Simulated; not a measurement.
# Bi4Au8, PBE: a self-consistent calculation at fixed positions

Program: an electronic-structure code (development build), plane waves with its own PAW datasets. The cell is disordered. It was generated, and needn't be a real material.

## Input

Lengths are in Å, energies in eV and positions fractional. Keys for the starting density, mixing and convergence are left out.

```yaml
crystal:
  lattice:
    - [5.690654, -1.423727, 0.406491]
    - [0.390904, 5.791605, 0.633269]
    - [-0.294099, -0.976984, 7.472095]
  atoms:
    - { symbol: Bi, position: [0.917131, 0.029338, 0.369167] }
    - { symbol: Bi, position: [0.44523, 0.078933, 0.469283] }
    - { symbol: Bi, position: [0.307463, 0.196321, 0.126087] }
    - { symbol: Bi, position: [0.159166, 0.632279, 0.536358] }
    - { symbol: Au, position: [0.652852, 0.553083, 0.488861] }
    - { symbol: Au, position: [0.691941, 0.866329, 0.768878] }
    - { symbol: Au, position: [0.082309, 0.194668, 0.699756] }
    - { symbol: Au, position: [0.848653, 0.184517, 0.027198] }
    - { symbol: Au, position: [0.440609, 0.727775, 0.178468] }
    - { symbol: Au, position: [0.966123, 0.602357, 0.200177] }
    - { symbol: Au, position: [0.545115, 0.305122, 0.796412] }
    - { symbol: Au, position: [0.14971, 0.819036, 0.891007] }
kpoints:
  mp_grid: { grid: [3, 3, 3], shift: [0.5, 0.5, 0.0] }
magnetization:
  spin_polarized: false
scf:
  occupations: { method: fermi_dirac }
  lower_state_search: "off"
hamiltonian:
  pseudopotentials: { kind: paw }
  xc: pbe
basis:
  ecutwfc: 420
```

## Result

- Free energy: -154776.5837 eV per cell, -12898.0486 eV per atom (its zero depends on the PAW datasets)
- Energy extrapolated to zero smearing: -154776.4940 eV per cell
- Valence electrons: 212
- k-points at the start of the run: 14
- Spin: not polarised

Electrons near each atom are the smooth valence density's integral over a sphere (radii in Å: Bi 1.40, Au 1.40). The spheres may overlap, only waves up to 11 Å⁻¹ are summed, and the values aren't ionic charges.

| Atom | Electrons |
|---|---|
| Bi 1 | 12.99 |
| Bi 2 | 13.04 |
| Bi 3 | 12.94 |
| Bi 4 | 12.90 |
| Au 5 | 17.93 |
| Au 6 | 17.81 |
| Au 7 | 17.97 |
| Au 8 | 17.93 |
| Au 9 | 17.80 |
| Au 10 | 17.92 |
| Au 11 | 17.87 |
| Au 12 | 17.83 |

Long-wave Fourier components of the smooth valence density, as its integral over the cell times exp(-iG·r), in electrons:

| h k l | d, Å | Re | Im |
|---|---|---|---|
| 0 0 1 | 7.526 | 2.35 | 6.51 |
| 1 0 0 | 5.787 | 4.59 | 3.21 |
| 0 1 0 | 5.756 | 12.0 | 2.21 |
| 1 0 1 | 4.724 | 4.89 | -8.68 |
| 0 1 -1 | 4.602 | -4.25 | -19.2 |
| 0 1 1 | 4.543 | 27.5 | 7.92 |
| 1 -1 0 | 4.471 | 1.72 | -3.87 |
| 1 0 -1 | 4.462 | 13.1 | 0.08 |
| 1 -1 1 | 3.942 | -12.0 | 18.2 |
| 1 1 0 | 3.778 | 10.4 | -3.04 |
| 0 0 2 | 3.763 | -9.72 | -6.02 |
| 1 -1 -1 | 3.752 | -16.1 | -8.60 |
| 1 1 1 | 3.417 | 3.91 | 11.1 |
| 1 1 -1 | 3.337 | 23.3 | -2.06 |

This state isn't known to be the ground state.
